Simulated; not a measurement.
# Ga2CaAl2, PBE: a self-consistent calculation at fixed positions

Program: an electronic-structure code (development build), plane waves with its own PAW datasets. The cell is strained, with displaced atoms. It was generated, and needn't be a real material.

## Input

Lengths are in Å, energies in eV and positions fractional. Keys for the starting density, mixing and convergence are left out.

```yaml
crystal:
  lattice:
    - [-0.022708, 4.241206, -0.042836]
    - [4.170873, -0.022708, -0.115578]
    - [2.222878, 2.164396, -5.584676]
  atoms:
    - { symbol: Ga, position: [0.389108, 0.411806, 0.209973] }
    - { symbol: Ga, position: [0.617182, 0.655079, 0.715521] }
    - { symbol: Ca, position: [0.950578, 0.983651, 0.061915] }
    - { symbol: Al, position: [0.858404, 0.298853, 0.505851] }
    - { symbol: Al, position: [0.267374, 0.701394, 0.47161] }
kpoints:
  mp_grid: { grid: [5, 5, 4], shift: [0.5, 0.0, 0.0] }
magnetization:
  spin_polarized: false
scf:
  occupations: { method: fermi_dirac }
  lower_state_search: "off"
hamiltonian:
  pseudopotentials: { kind: paw }
  xc: pbe
basis:
  ecutwfc: 420
```

## Result

- Free energy: -10457.7916 eV per cell, -2091.5583 eV per atom (its zero depends on the PAW datasets)
- Energy extrapolated to zero smearing: -10457.7607 eV per cell
- Valence electrons: 42
- k-points at the start of the run: 51
- Spin: not polarised

Electrons near each atom are the smooth valence density's integral over a sphere (radii in Å: Ga 1.40, Ca 1.40, Al 1.40). The spheres may overlap, only waves up to 11 Å⁻¹ are summed, and the values aren't ionic charges.

| Atom | Electrons |
|---|---|
| Ga 1 | 12.36 |
| Ga 2 | 12.29 |
| Ca 3 | 8.48 |
| Al 4 | 2.47 |
| Al 5 | 2.42 |

Long-wave Fourier components of the smooth valence density, as its integral over the cell times exp(-iG·r), in electrons:

| h k l | d, Å | Re | Im |
|---|---|---|---|
| 0 0 1 | 5.498 | 4.08 | -3.27 |
| 1 0 1 | 3.984 | -7.70 | -3.20 |
| 0 1 1 | 3.969 | -7.11 | -2.22 |
| 1 0 0 | 3.929 | -8.53 | 2.15 |
| 0 1 0 | 3.827 | -8.51 | 3.77 |
| 1 -1 0 | 2.989 | 22.3 | 5.02 |
| 1 1 1 | 2.955 | 22.8 | 0.45 |
| 0 1 2 | 2.830 | 15.6 | -0.28 |
| 1 0 2 | 2.802 | 16.7 | 3.10 |
| 0 0 2 | 2.749 | -11.2 | -11.4 |
| 1 0 -1 | 2.745 | 14.6 | 0.65 |
| 0 1 -1 | 2.680 | 15.1 | -2.63 |
| 1 1 2 | 2.662 | 4.02 | -2.09 |
| 1 -1 -1 | 2.654 | 5.65 | 2.50 |

This state isn't known to be the ground state.
